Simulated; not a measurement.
# Sb2P2O10, r2SCAN: a self-consistent calculation at fixed positions

Program: an electronic-structure code (development build), plane waves with its own PAW datasets. The cell is strained, with displaced atoms. It was generated, and needn't be a real material.

## Input

Lengths are in Å, energies in eV and positions fractional. Keys for the starting density, mixing and convergence are left out.

```yaml
crystal:
  lattice:
    - [3.582639, 4.220131, -0.055335]
    - [3.352566, -4.02563, -0.019631]
    - [3.213033, 0.116321, -6.430137]
  atoms:
    - { symbol: Sb, position: [0.990564, 0.987327, 0.004352] }
    - { symbol: Sb, position: [0.99646, 0.987227, 0.506588] }
    - { symbol: P, position: [0.356896, 0.693875, 0.725684] }
    - { symbol: P, position: [0.673731, 0.325076, 0.272701] }
    - { symbol: O, position: [0.872668, 0.310912, 0.369662] }
    - { symbol: O, position: [0.675723, 0.145676, 0.116516] }
    - { symbol: O, position: [0.112047, 0.667859, 0.637594] }
    - { symbol: O, position: [0.331633, 0.877152, 0.881896] }
    - { symbol: O, position: [0.630762, 0.754059, 0.595586] }
    - { symbol: O, position: [0.253066, 0.352841, 0.888204] }
    - { symbol: O, position: [0.353225, 0.280953, 0.406966] }
    - { symbol: O, position: [0.748139, 0.622488, 0.08947] }
    - { symbol: O, position: [0.915523, 0.090434, 0.745221] }
    - { symbol: O, position: [0.113239, 0.919172, 0.247331] }
kpoints:
  mp_grid: { grid: [4, 4, 3], shift: [0.5, 0.0, 0.0] }
magnetization:
  spin_polarized: false
scf:
  occupations: { method: fermi_dirac }
  lower_state_search: "off"
hamiltonian:
  pseudopotentials: { kind: paw }
  xc: r2scan
basis:
  ecutwfc: 500
```

## Result

- Free energy: -20200.2267 eV per cell, -1442.8733 eV per atom (its zero depends on the PAW datasets)
- Energy extrapolated to zero smearing: -20200.2267 eV per cell
- Valence electrons: 100
- k-points at the start of the run: 24
- Spin: not polarised

Electrons near each atom are the smooth valence density's integral over a sphere (radii in Å: Sb 1.40, P 1.39, O 0.95). The spheres may overlap, only waves up to 11 Å⁻¹ are summed, and the values aren't ionic charges.

| Atom | Electrons |
|---|---|
| Sb 1 | 13.60 |
| Sb 2 | 13.85 |
| P 3 | 8.33 |
| P 4 | 8.47 |
| O 5 | 5.99 |
| O 6 | 5.79 |
| O 7 | 5.82 |
| O 8 | 5.78 |
| O 9 | 6.08 |
| O 10 | 5.82 |
| O 11 | 5.79 |
| O 12 | 5.89 |
| O 13 | 5.81 |
| O 14 | 5.74 |

Long-wave Fourier components of the smooth valence density, as the integral over the cell of the density times exp(-iG·r), in electrons:

| h k l | d, Å | Re | Im |
|---|---|---|---|
| 0 0 1 | 6.395 | -0.38 | 1.12 |
| 1 0 0 | 5.049 | 24.4 | 0.46 |
| 1 0 1 | 4.984 | 9.29 | 1.05 |
| 0 1 0 | 4.830 | 24.1 | 0.25 |
| 0 1 1 | 4.741 | -9.65 | 0.67 |
| 1 -1 0 | 4.118 | 19.0 | -0.57 |
| 1 -1 1 | 3.475 | -15.9 | -1.18 |
| 1 1 1 | 3.462 | -1.20 | -3.07 |
| 1 -1 -1 | 3.450 | 13.3 | -3.05 |
| 1 0 -1 | 3.388 | -12.4 | 0.43 |
| 0 1 -1 | 3.330 | 13.4 | -0.71 |
| 1 0 2 | 3.330 | 25.9 | 0.97 |
| 0 1 2 | 3.244 | 27.6 | 0.52 |
| 0 0 2 | 3.197 | 11.5 | -1.33 |

This state isn't known to be the ground state.
